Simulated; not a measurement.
# CoSb, PBE +U with spin-orbit coupling: a self-consistent calculation at fixed positions

Program: an electronic-structure code (development build), plane waves with its own PAW datasets. The cell is a known structure type with other elements put in, at an estimated volume. It was generated, and needn't be a real material.

## Input

Lengths are in Å, energies in eV and positions fractional. Keys for the starting density, mixing and convergence are left out.

```yaml
crystal:
  lattice:
    - [0.0, 2.7627526, 2.7627526]
    - [2.7627526, 0.0, 2.7627526]
    - [2.7627526, 2.7627526, 0.0]
  atoms:
    - { symbol: Co, position: [0.0, 0.0, 0.0] }
    - { symbol: Sb, position: [0.5, 0.5, 0.5] }
kpoints:
  mp_grid: { grid: [6, 6, 6], shift: [0.0, 0.0, 0.0] }
magnetization:
  noncollinear: true
  spin_orbit: true
scf:
  occupations: { method: fermi_dirac, width: 0.0914 }
hamiltonian:
  pseudopotentials: { kind: paw_fr }
  xc: pbe
  hubbard:
    projectors: all-electron-ortho-atomic
    sites: [{ species: Co, l: d, u: 6.11, j: 0.63 }]
basis:
  ecutwfc: 420
```

## Result

- Free energy: -11609.1171 eV per cell, -5804.5585 eV per atom (its zero depends on the PAW datasets)
- Energy extrapolated to zero smearing: -11609.0920 eV per cell
- Valence electrons: 32
- k-points at the start of the run: 112 (the crystal's symmetry wasn't imposed)
- Spin: spinor wavefunctions, with every site's spin moment under 0.01 μB

Electrons near each atom are the smooth valence density's integral over a sphere (radii in Å: Co 1.39, Sb 1.40). The spheres may overlap, only waves up to 11 Å⁻¹ are summed, and the values aren't ionic charges.

| Atom | Electrons |
|---|---|
| Co 1 | 16.35 |
| Sb 2 | 13.05 |

Eigenvalues of the Hubbard occupation matrices (spin and orbital together):

- Co 1 3d: 0.13 0.13 0.89 0.89 0.96 0.96 0.97 0.97 0.98 0.98

Long-wave Fourier components of the smooth valence density, as the integral over the cell of the density times exp(-iG·r), in electrons:

| h k l | d, Å | Re | Im |
|---|---|---|---|
| 0 1 0 | 3.190 | 3.69 | 0.00 |
| 1 0 0 | 3.190 | 3.69 | 0.00 |
| 0 0 1 | 3.190 | 3.69 | 0.00 |
| 1 1 1 | 3.190 | 3.69 | 0.00 |
| 0 1 1 | 2.763 | 20.2 | 0.00 |
| 1 0 1 | 2.763 | 20.2 | 0.00 |
| 1 1 0 | 2.763 | 20.2 | 0.00 |
| 1 -1 0 | 1.954 | 15.1 | 0.00 |
| 0 1 -1 | 1.954 | 15.1 | 0.00 |
| 1 0 -1 | 1.954 | 15.1 | 0.00 |
| 1 2 1 | 1.954 | 15.1 | 0.00 |
| 2 1 1 | 1.954 | 15.1 | 0.00 |
| 1 1 2 | 1.954 | 15.1 | 0.00 |
| 1 -1 1 | 1.666 | 3.46 | 0.00 |

A later search on this cell and these settings reached a state 805 meV per atom lower, so the state above isn't the ground state.
